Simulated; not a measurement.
# Ba2Sm4Ni2O9, PBE: a self-consistent calculation at fixed positions

Program: an electronic-structure code (development build), plane waves with its own PAW datasets. The cell is a crystal's, with a point defect. It was generated, and needn't be a real material.

## Input

Lengths are in Å, energies in eV and positions fractional. Keys for the starting density, mixing and convergence are left out.

```yaml
crystal:
  lattice:
    - [1.822786, 3.008385, 5.932358]
    - [7.107621, 0.124804, -0.003001]
    - [1.827344, 3.09994, -5.980388]
  atoms:
    - { symbol: Ba, position: [0.98732, 0.992038, 0.984545] }
    - { symbol: Ba, position: [0.000713, 0.493531, 0.001767] }
    - { symbol: Sm, position: [0.691754, 0.266234, 0.291144] }
    - { symbol: Sm, position: [0.695696, 0.755845, 0.302503] }
    - { symbol: Sm, position: [0.2898, 0.253744, 0.686508] }
    - { symbol: Sm, position: [0.290894, 0.768726, 0.689827] }
    - { symbol: Ni, position: [0.471783, 0.995398, 0.484119] }
    - { symbol: Ni, position: [0.517257, 0.498822, 0.516829] }
    - { symbol: O, position: [0.116664, 0.113637, 0.429263] }
    - { symbol: O, position: [0.107576, 0.605028, 0.407016] }
    - { symbol: O, position: [0.585959, 0.39648, 0.864447] }
    - { symbol: O, position: [0.583507, 0.887396, 0.869957] }
    - { symbol: O, position: [0.855662, 0.391678, 0.586851] }
    - { symbol: O, position: [0.889396, 0.861818, 0.579461] }
    - { symbol: O, position: [0.41787, 0.126205, 0.110656] }
    - { symbol: O, position: [0.506428, 0.260927, 0.493868] }
    - { symbol: O, position: [0.516455, 0.749742, 0.491324] }
kpoints:
  mp_grid: { grid: [4, 3, 4], shift: [0.0, 0.0, 0.5] }
magnetization:
  spin_polarized: false
scf:
  occupations: { method: fermi_dirac, width: 0.0597 }
  lower_state_search: "off"
hamiltonian:
  pseudopotentials: { kind: paw }
  xc: pbe
total_charge: 2
basis:
  ecutwfc: 420
```

## Result

- Free energy: -61687.6851 eV per cell, -3628.6874 eV per atom (its zero depends on the PAW datasets)
- Energy extrapolated to zero smearing: -61687.1125 eV per cell
- Valence electrons: 172
- k-points at the start of the run: 24
- Spin: not polarised

Electrons near each atom are the smooth valence density's integral over a sphere (radii in Å: Ba 1.40, Sm 1.40, Ni 1.38, O 0.95). The spheres may overlap, only waves up to 11 Å⁻¹ are summed, and the values aren't ionic charges.

| Atom | Electrons |
|---|---|
| Ba 1 | 7.30 |
| Ba 2 | 7.32 |
| Sm 3 | 13.70 |
| Sm 4 | 13.85 |
| Sm 5 | 13.76 |
| Sm 6 | 13.82 |
| Ni 7 | 18.33 |
| Ni 8 | 18.67 |
| O 9 | 5.66 |
| O 10 | 5.58 |
| O 11 | 5.59 |
| O 12 | 5.59 |
| O 13 | 5.61 |
| O 14 | 5.59 |
| O 15 | 5.59 |
| O 16 | 5.73 |
| O 17 | 5.89 |

Long-wave Fourier components of the smooth valence density, as its integral over the cell times exp(-iG·r), in electrons:

| h k l | d, Å | Re | Im |
|---|---|---|---|
| 0 1 0 | 6.037 | 2.80 | -2.89 |
| 1 0 -1 | 5.956 | 5.57 | 5.28 |
| 0 1 1 | 5.530 | 0.86 | -7.36 |
| 1 1 0 | 5.492 | -5.95 | -4.98 |
| 0 0 1 | 5.423 | -54.5 | 4.17 |
| 1 0 0 | 5.356 | -43.1 | 3.16 |
| 1 1 -1 | 4.255 | -5.43 | -0.01 |
| 1 -1 -1 | 4.224 | -0.99 | -1.88 |
| 1 1 1 | 3.556 | -0.72 | 13.0 |
| 0 2 1 | 3.405 | -17.6 | 2.31 |
| 1 2 0 | 3.404 | -19.1 | -7.84 |
| 1 -1 -2 | 3.359 | 9.68 | -0.72 |
| 1 0 -2 | 3.342 | 5.64 | 1.79 |
| 2 1 -1 | 3.334 | 3.29 | -1.44 |

This state isn't known to be the ground state.
